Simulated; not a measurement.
# Na2Eu2Sn2S8, r2SCAN: a self-consistent calculation at fixed positions

Program: an electronic-structure code (development build), plane waves with its own PAW datasets. The cell is a known structure type with other elements put in, then strained and with its atoms displaced. It was generated, and needn't be a real material.

## Input

Lengths are in Å, energies in eV and positions fractional. Keys for the starting density, mixing and convergence are left out.

```yaml
crystal:
  lattice:
    - [-9.989844, 0.004681, 0.02004]
    - [-0.004446, -4.97837, 3.377037]
    - [-0.00911, 4.981245, 3.381273]
  atoms:
    - { symbol: Na, position: [0.745816, 0.791827, 0.410025] }
    - { symbol: Na, position: [0.246321, 0.446276, 0.779103] }
    - { symbol: Eu, position: [0.50651, 0.058971, 0.042258] }
    - { symbol: Eu, position: [0.002522, 0.998152, 0.058251] }
    - { symbol: Sn, position: [0.241421, 0.757436, 0.323246] }
    - { symbol: Sn, position: [0.758893, 0.311861, 0.767] }
    - { symbol: S, position: [0.435363, 0.629095, 0.17566] }
    - { symbol: S, position: [0.571977, 0.178037, 0.565968] }
    - { symbol: S, position: [0.069388, 0.580887, 0.149737] }
    - { symbol: S, position: [0.936097, 0.220424, 0.611561] }
    - { symbol: S, position: [0.273802, 0.850979, 0.688511] }
    - { symbol: S, position: [0.774599, 0.775445, 0.873474] }
    - { symbol: S, position: [0.764962, 0.312963, 0.126706] }
    - { symbol: S, position: [0.235057, 0.103201, 0.314029] }
kpoints:
  mp_grid: { grid: [2, 3, 3], shift: [0.0, 0.5, 0.0] }
magnetization:
  spin_polarized: false
scf:
  occupations: { method: fermi_dirac }
  lower_state_search: standard
hamiltonian:
  pseudopotentials: { kind: paw }
  xc: r2scan
basis:
  ecutwfc: 500
```

## Result

- Free energy: -39857.4025 eV per cell, -2846.9573 eV per atom (its zero depends on the PAW datasets)
- Energy extrapolated to zero smearing: -39857.3510 eV per cell
- Valence electrons: 128
- k-points at the start of the run: 10
- Spin: not polarised

Electrons near each atom are the smooth valence density's integral over a sphere (radii in Å: Na 1.40, Eu 1.40, Sn 1.40, S 1.32). The spheres may overlap, only waves up to 11 Å⁻¹ are summed, and the values aren't ionic charges.

| Atom | Electrons |
|---|---|
| Na 1 | 8.27 |
| Na 2 | 8.30 |
| Eu 3 | 14.46 |
| Eu 4 | 14.58 |
| Sn 5 | 13.51 |
| Sn 6 | 13.14 |
| S 7 | 5.55 |
| S 8 | 5.46 |
| S 9 | 5.64 |
| S 10 | 5.76 |
| S 11 | 5.64 |
| S 12 | 5.36 |
| S 13 | 5.57 |
| S 14 | 5.69 |

Long-wave Fourier components of the smooth valence density, as its integral over the cell times exp(-iG·r), in electrons:

| h k l | d, Å | Re | Im |
|---|---|---|---|
| 1 0 0 | 9.990 | 2.55 | 0.43 |
| 0 0 1 | 5.595 | 16.8 | -6.95 |
| 0 1 0 | 5.590 | 18.3 | -0.78 |
| 2 0 0 | 4.995 | -16.9 | 0.07 |
| 0 1 -1 | 4.980 | -11.6 | 5.25 |
| 1 0 1 | 4.889 | -12.2 | 2.72 |
| 1 1 0 | 4.884 | 16.2 | 4.46 |
| 1 0 -1 | 4.873 | 15.4 | 3.26 |
| 1 -1 0 | 4.872 | -18.8 | -0.83 |
| 1 -1 1 | 4.458 | -4.45 | -6.16 |
| 1 1 -1 | 4.455 | 2.04 | 7.06 |
| 2 0 1 | 3.733 | 20.8 | -11.7 |
| 2 1 0 | 3.730 | 22.8 | -13.1 |
| 2 -1 0 | 3.720 | 23.6 | 9.82 |

This state isn't known to be the ground state.
